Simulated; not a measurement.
# Ca2Cr2O8, LDA: a self-consistent calculation at fixed positions

Program: an electronic-structure code (development build), plane waves with its own PAW datasets. The cell is a slab in vacuum. It was generated, and needn't be a real material.

## Input

Lengths are in Å, energies in eV and positions fractional. Keys for the starting density, mixing and convergence are left out.

```yaml
crystal:
  lattice:
    - [6.258191, 0.0, 0.0]
    - [1.618183, -5.873067, 0.0]
    - [0.0, 0.0, 14.809513]
  atoms:
    - { symbol: Ca, position: [0.284377, 0.294259, 0.198768] }
    - { symbol: Ca, position: [0.674151, 0.687618, 0.12064] }
    - { symbol: Cr, position: [0.059688, 0.047282, 0.037556], spin: 3.0 }
    - { symbol: Cr, position: [0.882058, 0.907763, 0.280734], spin: 3.0 }
    - { symbol: O, position: [0.538341, 0.551654, 0.256478] }
    - { symbol: O, position: [0.993566, 0.68148, 0.228064] }
    - { symbol: O, position: [0.890042, 0.897535, 0.038997] }
    - { symbol: O, position: [0.651986, 0.016871, 0.227164] }
    - { symbol: O, position: [0.421588, 0.423605, 0.065853] }
    - { symbol: O, position: [0.298845, 0.9755, 0.091034] }
    - { symbol: O, position: [0.065148, 0.090762, 0.276045] }
    - { symbol: O, position: [0.960328, 0.302184, 0.088157] }
kpoints:
  mp_grid: { grid: [3, 3, 1], shift: [0.0, 0.0, 0.0] }
magnetization:
  spin_polarized: true
scf:
  occupations: { method: fermi_dirac }
hamiltonian:
  pseudopotentials: { kind: paw }
  xc: lda
basis:
  ecutwfc: 420
```

## Result

- Free energy: -14628.1483 eV per cell, -1219.0124 eV per atom (its zero depends on the PAW datasets)
- Energy extrapolated to zero smearing: -14628.0684 eV per cell
- Valence electrons: 96
- k-points at the start of the run: 5
- Spin: collinear
- Total spin moment of the cell: about 0.0 μB

Electrons near each atom are the smooth valence density's integral over a sphere (radii in Å: Ca 1.40, Cr 1.40, O 0.95). The spheres may overlap, only waves up to 11 Å⁻¹ are summed, and the values aren't ionic charges. The spin moments are the program's own, from other spheres that don't overlap.

| Atom | Electrons | Spin moment, μB |
|---|---|---|
| Ca 1 | 8.41 | 0.01 |
| Ca 2 | 8.38 | 0.01 |
| Cr 3 | 15.93 | 0.63 |
| Cr 4 | 15.66 | 0.64 |
| O 5 | 5.27 | -0.97 |
| O 6 | 5.72 | -0.02 |
| O 7 | 5.73 | -0.03 |
| O 8 | 5.67 | -0.02 |
| O 9 | 5.28 | -0.97 |
| O 10 | 5.65 | -0.04 |
| O 11 | 5.50 | -0.06 |
| O 12 | 5.59 | -0.04 |

Long-wave Fourier components of the smooth valence density, as its integral over the cell times exp(-iG·r), in electrons:

| h k l | d, Å | Re | Im |
|---|---|---|---|
| 0 0 1 | 14.809 | 42.5 | -66.2 |
| 0 0 2 | 7.405 | -15.4 | -33.3 |
| 1 0 0 | 6.033 | 19.8 | 3.84 |
| 0 1 0 | 5.873 | 22.1 | 2.24 |
| 1 0 1 | 5.588 | 14.3 | -14.5 |
| 1 0 -1 | 5.588 | 2.57 | 5.63 |
| 0 1 1 | 5.459 | 13.1 | -15.6 |
| 0 1 -1 | 5.459 | 4.99 | 8.26 |
| 0 0 3 | 4.936 | 7.17 | 1.20 |
| 1 1 0 | 4.911 | 6.18 | 2.85 |
| 1 0 2 | 4.677 | -1.29 | -7.09 |
| 1 0 -2 | 4.677 | 7.54 | -10.2 |
| 1 1 1 | 4.661 | 11.9 | -8.32 |
| 1 1 -1 | 4.661 | -3.65 | -10.4 |

This state isn't known to be the ground state.
